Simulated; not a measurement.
# Co3Ti, PBE: a self-consistent calculation at fixed positions

Program: an electronic-structure code (development build), plane waves with its own PAW datasets. The cell matches entry 1523987 of the Crystallography Open Database, at 0.991 times its volume per atom.

## Input

Lengths are in Å, energies in eV and positions fractional. Keys for the starting density, mixing and convergence are left out.

```yaml
crystal:
  lattice:
    - [3.602747, 0.0, 0.0]
    - [0.0, 3.602747, 0.0]
    - [0.0, 0.0, 3.602747]
  atoms:
    - { symbol: Co, position: [0.0, 0.5, 0.5] }
    - { symbol: Co, position: [0.5, 0.0, 0.5] }
    - { symbol: Co, position: [0.5, 0.5, 0.0] }
    - { symbol: Ti, position: [0.0, 0.0, 0.0] }
kpoints:
  mp_grid: { grid: [5, 5, 5], shift: [0.5, 0.5, 0.5] }
magnetization:
  spin_polarized: false
scf:
  occupations: { method: fermi_dirac }
  lower_state_search: "off"
hamiltonian:
  pseudopotentials: { kind: paw }
  xc: pbe
basis:
  ecutwfc: 420
```

## Result

- Free energy: -17879.1717 eV per cell, -4469.7929 eV per atom (its zero depends on the PAW datasets)
- Energy extrapolated to zero smearing: -17879.0659 eV per cell
- Valence electrons: 63
- k-points at the start of the run: 10
- Spin: not polarised

Electrons near each atom are the smooth valence density's integral over a sphere (radii in Å: Co 1.39, Ti 1.40). The spheres may overlap, only waves up to 11 Å⁻¹ are summed, and the values aren't ionic charges.

| Atom | Electrons |
|---|---|
| Co 1 | 16.98 |
| Co 2 | 16.98 |
| Co 3 | 16.98 |
| Ti 4 | 11.39 |

Long-wave Fourier components of the smooth valence density, as its integral over the cell times exp(-iG·r), in electrons:

| h k l | d, Å | Re | Im |
|---|---|---|---|
| 0 0 1 | 3.603 | -5.36 | 0.00 |
| 0 1 0 | 3.603 | -5.36 | 0.00 |
| 1 0 0 | 3.603 | -5.36 | 0.00 |
| 0 1 1 | 2.547 | -5.16 | 0.00 |
| 0 1 -1 | 2.547 | -5.16 | 0.00 |
| 1 0 1 | 2.547 | -5.16 | 0.00 |
| 1 0 -1 | 2.547 | -5.16 | 0.00 |
| 1 1 0 | 2.547 | -5.16 | 0.00 |
| 1 -1 0 | 2.547 | -5.16 | 0.00 |
| 1 1 1 | 2.080 | 34.5 | 0.00 |
| 1 1 -1 | 2.080 | 34.5 | 0.00 |
| 1 -1 1 | 2.080 | 34.5 | 0.00 |
| 1 -1 -1 | 2.080 | 34.5 | 0.00 |
| 0 0 2 | 1.801 | 30.1 | 0.00 |

This state isn't known to be the ground state.
